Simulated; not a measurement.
# Eu4Se8Ge2, a composed functional: a self-consistent calculation at fixed positions

Program: an electronic-structure code (development build), plane waves with its own PAW datasets. The cell is strained, with displaced atoms. It was generated, and needn't be a real material.

## Input

Lengths are in Å, energies in eV and positions fractional. Keys for the starting density, mixing and convergence are left out.

```yaml
crystal:
  lattice:
    - [6.960625, -0.01663, -0.02827]
    - [-0.016847, 7.051278, -0.023673]
    - [-2.643558, -0.020551, 8.002354]
  atoms:
    - { symbol: Eu, position: [0.715824, 0.219704, 0.043186] }
    - { symbol: Eu, position: [0.291872, 0.725047, 0.952589] }
    - { symbol: Eu, position: [0.738407, 0.21997, 0.580742] }
    - { symbol: Eu, position: [0.221124, 0.698261, 0.420595] }
    - { symbol: Se, position: [0.066186, 0.267713, 0.369743] }
    - { symbol: Se, position: [0.927611, 0.773176, 0.632031] }
    - { symbol: Se, position: [0.102893, 0.28814, 0.930328] }
    - { symbol: Se, position: [0.901055, 0.799859, 0.078703] }
    - { symbol: Se, position: [0.514988, 0.497831, 0.246767] }
    - { symbol: Se, position: [0.495718, 0.939039, 0.737808] }
    - { symbol: Ge, position: [0.288424, 0.236476, 0.214569] }
    - { symbol: Ge, position: [0.721163, 0.772803, 0.793741] }
    - { symbol: Se, position: [0.450462, 0.967319, 0.253064] }
    - { symbol: Se, position: [0.526393, 0.465633, 0.77436] }
kpoints:
  mp_grid: { grid: [3, 3, 3], shift: [0.0, 0.0, 0.0] }
magnetization:
  spin_polarized: false
scf:
  occupations: { method: fermi_dirac }
  lower_state_search: "off"
hamiltonian:
  pseudopotentials: { kind: paw }
  xc:
    exchange: { pbe: { weight: 1.0, kappa: 0.685, mu: 0.1388 } }
    correlation: lyp
basis:
  ecutwfc: 420
```

## Result

- Free energy: -86545.5789 eV per cell, -6181.8271 eV per atom (its zero depends on the PAW datasets)
- Energy extrapolated to zero smearing: -86543.7436 eV per cell
- Valence electrons: 224
- k-points at the start of the run: 14
- Spin: not polarised

Electrons near each atom are the smooth valence density's integral over a sphere (radii in Å: Eu 1.40, Se 1.40, Ge 1.40). The spheres may overlap, only waves up to 11 Å⁻¹ are summed, and the values aren't ionic charges.

| Atom | Electrons |
|---|---|
| Eu 1 | 14.74 |
| Eu 2 | 14.74 |
| Eu 3 | 14.70 |
| Eu 4 | 14.71 |
| Se 5 | 15.08 |
| Se 6 | 15.10 |
| Se 7 | 15.05 |
| Se 8 | 15.07 |
| Se 9 | 15.08 |
| Se 10 | 15.66 |
| Ge 11 | 13.39 |
| Ge 12 | 13.95 |
| Se 13 | 15.23 |
| Se 14 | 15.10 |

Long-wave Fourier components of the smooth valence density, as its integral over the cell times exp(-iG·r), in electrons:

| h k l | d, Å | Re | Im |
|---|---|---|---|
| 0 0 1 | 7.991 | 16.7 | -0.53 |
| 0 1 0 | 7.051 | 1.87 | 4.26 |
| 1 0 0 | 6.600 | -18.0 | -0.34 |
| 1 0 -1 | 6.135 | 28.6 | 2.94 |
| 0 1 -1 | 5.305 | 25.4 | -1.96 |
| 0 1 1 | 5.270 | -26.3 | 1.08 |
| 1 -1 0 | 4.835 | -0.53 | 11.4 |
| 1 1 0 | 4.803 | 2.91 | 7.86 |
| 1 -1 -1 | 4.630 | 16.5 | 4.36 |
| 1 1 -1 | 4.626 | 1.21 | -1.06 |
| 1 0 1 | 4.443 | -38.7 | -1.64 |
| 1 0 -2 | 4.032 | 15.5 | 1.04 |
| 0 0 2 | 3.996 | -23.6 | 2.50 |
| 1 -1 1 | 3.773 | 10.5 | 2.84 |

This state isn't known to be the ground state.
